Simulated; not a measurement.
# Ba2CuBrO2, HSE06: a self-consistent calculation at fixed positions

Program: an electronic-structure code (development build), plane waves with its own PAW datasets. The cell is strained, with displaced atoms. It was generated, and needn't be a real material.

## Input

Lengths are in Å, energies in eV and positions fractional. Keys for the starting density, mixing and convergence are left out.

```yaml
crystal:
  lattice:
    - [4.100045, 0.018642, -0.05978]
    - [-2.033878, 3.723655, 0.043475]
    - [-2.181567, 1.270934, 9.821104]
  atoms:
    - { symbol: Ba, position: [0.74732, 0.28796, 0.220339] }
    - { symbol: Ba, position: [0.282474, 0.764918, 0.765127] }
    - { symbol: Cu, position: [0.546907, 0.478225, 0.506897], spin: 1.0 }
    - { symbol: Br, position: [0.990447, 0.057788, 0.003752] }
    - { symbol: O, position: [0.47244, 0.542841, 0.315154] }
    - { symbol: O, position: [0.604656, 0.486005, 0.681668] }
kpoints:
  mp_grid: { grid: [3, 3, 1], shift: [0, 0, 0] }
magnetization:
  spin_polarized: true
scf:
  occupations: { method: fermi_dirac, width: 0.1477 }
hamiltonian:
  pseudopotentials: { kind: paw }
  xc: hse06
basis:
  ecutwfc: 420
```

## Result

The hybrid ran on the mesh above. Its free energy and density were then corrected to a 5×5×2 mesh, by adding the change that a PBE run showed between the two meshes.

- Free energy: -22459.5166 eV per cell, -3743.2528 eV per atom (its zero depends on the PAW datasets)
- Valence electrons: 58
- k-points at the start of the run: 5
- Spin: collinear, with every site's spin moment under 0.01 μB

Electrons near each atom are the smooth valence density's integral over a sphere (radii in Å: Ba 1.40, Cu 1.40, Br 1.40, O 0.95). The spheres may overlap, only waves up to 11 Å⁻¹ are summed, and the values aren't ionic charges.

| Atom | Electrons |
|---|---|
| Ba 1 | 7.45 |
| Ba 2 | 7.41 |
| Cu 3 | 19.20 |
| Br 4 | 6.19 |
| O 5 | 5.68 |
| O 6 | 5.75 |

Long-wave Fourier components of the smooth valence density, as its integral over the cell times exp(-iG·r), in electrons:

| h k l | d, Å | Re | Im |
|---|---|---|---|
| 0 0 1 | 9.783 | -14.4 | 0.68 |
| 0 0 2 | 4.892 | 2.33 | -2.97 |
| 0 1 0 | 3.700 | -22.7 | -2.57 |
| 0 1 1 | 3.624 | 15.7 | 0.64 |
| 1 0 0 | 3.570 | -21.2 | 7.11 |
| 1 -1 -1 | 3.565 | -19.2 | 8.98 |
| 1 0 -1 | 3.520 | 17.2 | -4.14 |
| 1 -1 0 | 3.455 | 17.0 | -6.80 |
| 0 1 -1 | 3.317 | 28.4 | -0.36 |
| 0 0 3 | 3.261 | -5.74 | 1.55 |
| 1 -1 -2 | 3.254 | 23.7 | -3.51 |
| 1 0 1 | 3.209 | 24.9 | -5.23 |
| 0 1 2 | 3.161 | -8.54 | -2.25 |
| 1 0 -2 | 3.103 | -9.77 | 2.84 |

This state isn't known to be the ground state.
